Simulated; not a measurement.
# Cs2N2O6, a composed functional: a self-consistent calculation at fixed positions

Program: an electronic-structure code (development build), plane waves with its own PAW datasets. The cell is strained, with displaced atoms. It was generated, and needn't be a real material.

## Input

Lengths are in Å, energies in eV and positions fractional. Keys for the starting density, mixing and convergence are left out.

```yaml
crystal:
  lattice:
    - [5.718027, 0.033351, 0.04264]
    - [0.029385, 4.999587, -0.00175]
    - [0.036365, -0.001694, 4.878443]
  atoms:
    - { symbol: Cs, position: [0.974728, 0.525526, 0.593693] }
    - { symbol: Cs, position: [0.499573, 0.991757, 0.374505] }
    - { symbol: "N", position: [0.006425, 0.005711, 0.975266] }
    - { symbol: "N", position: [0.507037, 0.439989, 0.001257] }
    - { symbol: O, position: [0.183719, 0.981983, 0.902192] }
    - { symbol: O, position: [0.788638, 0.963193, 0.87691] }
    - { symbol: O, position: [0.650621, 0.520207, 0.128333] }
    - { symbol: O, position: [0.312616, 0.495906, 0.124239] }
    - { symbol: O, position: [0.01583, 0.997104, 0.219043] }
    - { symbol: O, position: [0.488816, 0.515409, 0.750266] }
kpoints:
  mp_grid: { grid: [3, 4, 4], shift: [0.0, 0.5, 0.0] }
magnetization:
  spin_polarized: false
scf:
  occupations: { method: fermi_dirac }
  lower_state_search: "off"
hamiltonian:
  pseudopotentials: { kind: paw }
  xc: { exchange: r2scan, correlation: pbe }
basis:
  ecutwfc: 500
```

## Result

- Free energy: -15540.0567 eV per cell, -1554.0057 eV per atom (its zero depends on the PAW datasets)
- Energy extrapolated to zero smearing: -15540.0566 eV per cell
- Valence electrons: 64
- k-points at the start of the run: 24
- Spin: not polarised

Electrons near each atom are the smooth valence density's integral over a sphere (radii in Å: Cs 1.40, N 1.02, O 0.95). The spheres may overlap, only waves up to 11 Å⁻¹ are summed, and the values aren't ionic charges.

| Atom | Electrons |
|---|---|
| Cs 1 | 6.76 |
| Cs 2 | 6.77 |
| N 3 | 7.50 |
| N 4 | 7.17 |
| O 5 | 6.50 |
| O 6 | 5.84 |
| O 7 | 6.38 |
| O 8 | 6.00 |
| O 9 | 6.24 |
| O 10 | 5.97 |

Long-wave Fourier components of the smooth valence density, as the integral over the cell of the density times exp(-iG·r), in electrons:

| h k l | d, Å | Re | Im |
|---|---|---|---|
| 1 0 0 | 5.717 | -1.90 | -0.24 |
| 0 1 0 | 4.999 | 0.20 | 2.63 |
| 0 0 1 | 4.878 | 15.8 | -1.06 |
| 1 1 0 | 3.785 | 14.7 | 1.20 |
| 1 -1 0 | 3.742 | 17.2 | -1.61 |
| 1 0 1 | 3.739 | -2.07 | 0.15 |
| 1 0 -1 | 3.684 | 1.22 | -2.80 |
| 0 1 -1 | 3.493 | 3.44 | 0.74 |
| 0 1 1 | 3.490 | 0.72 | -1.50 |
| 1 1 1 | 3.004 | 14.3 | 0.73 |
| 1 -1 1 | 2.984 | 16.2 | -0.92 |
| 1 1 -1 | 2.977 | 16.4 | 1.44 |
| 1 -1 -1 | 2.954 | 16.8 | -0.27 |
| 2 0 0 | 2.859 | 7.82 | -2.00 |

This state isn't known to be the ground state.
